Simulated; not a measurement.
# H2Hf, r2SCANh: a self-consistent calculation at fixed positions

Program: an electronic-structure code (development build), plane waves with its own PAW datasets. The cell is strained, with displaced atoms. It was generated, and needn't be a real material.

## Input

Lengths are in Å, energies in eV and positions fractional. Keys for the starting density, mixing and convergence are left out.

```yaml
crystal:
  lattice:
    - [-1.701134, 1.71575, 2.128419]
    - [1.752505, -1.863141, 2.286937]
    - [1.716808, 1.878816, -2.245967]
  atoms:
    - { symbol: H, position: [0.765295, 0.265199, 0.513446] }
    - { symbol: H, position: [0.253625, 0.739486, 0.486827] }
    - { symbol: Hf, position: [0.003534, 0.014676, 0.015144] }
kpoints:
  mp_grid: { grid: [4, 4, 5], shift: [0, 0, 0] }
magnetization:
  spin_polarized: false
scf:
  occupations: { method: fermi_dirac }
hamiltonian:
  pseudopotentials: { kind: paw }
  xc: r2scanh
basis:
  ecutwfc: 500
```

## Result

The hybrid ran on the mesh above. Its free energy and density were then corrected to a 7×6×7 mesh, by adding the change that an r2SCAN run showed between the two meshes.

- Free energy: -15764.6922 eV per cell, -5254.8974 eV per atom (its zero depends on the PAW datasets)
- Valence electrons: 28
- k-points at the start of the run: 42
- Spin: not polarised

Electrons near each atom are the smooth valence density's integral over a sphere (radii in Å: H 0.66, Hf 1.40). The spheres may overlap, only waves up to 11 Å⁻¹ are summed, and the values aren't ionic charges.

| Atom | Electrons |
|---|---|
| H 1 | 0.74 |
| H 2 | 0.73 |
| Hf 3 | 24.03 |

Long-wave Fourier components of the smooth valence density, as its integral over the cell times exp(-iG·r), in electrons:

| h k l | d, Å | Re | Im |
|---|---|---|---|
| 0 1 -1 | 2.877 | 16.9 | 0.05 |
| 0 1 0 | 2.758 | 16.1 | -1.51 |
| 1 0 0 | 2.697 | 16.1 | -0.36 |
| 1 0 -1 | 2.695 | 16.0 | 1.17 |
| 0 0 1 | 2.507 | 14.0 | -1.45 |
| 1 -1 0 | 2.482 | 13.9 | 1.12 |
| 1 1 -1 | 2.204 | 12.4 | -0.18 |
| 1 -1 1 | 1.794 | 11.3 | -0.30 |
| 1 -1 -1 | 1.734 | 10.6 | 1.60 |
| 0 2 -1 | 1.702 | 10.5 | -0.89 |
| 1 1 -2 | 1.679 | 10.3 | 0.67 |
| 1 1 0 | 1.632 | 9.77 | -1.09 |
| 2 0 -1 | 1.599 | 9.49 | 0.37 |
| 0 1 -2 | 1.528 | 8.15 | 0.80 |

This state isn't known to be the ground state.
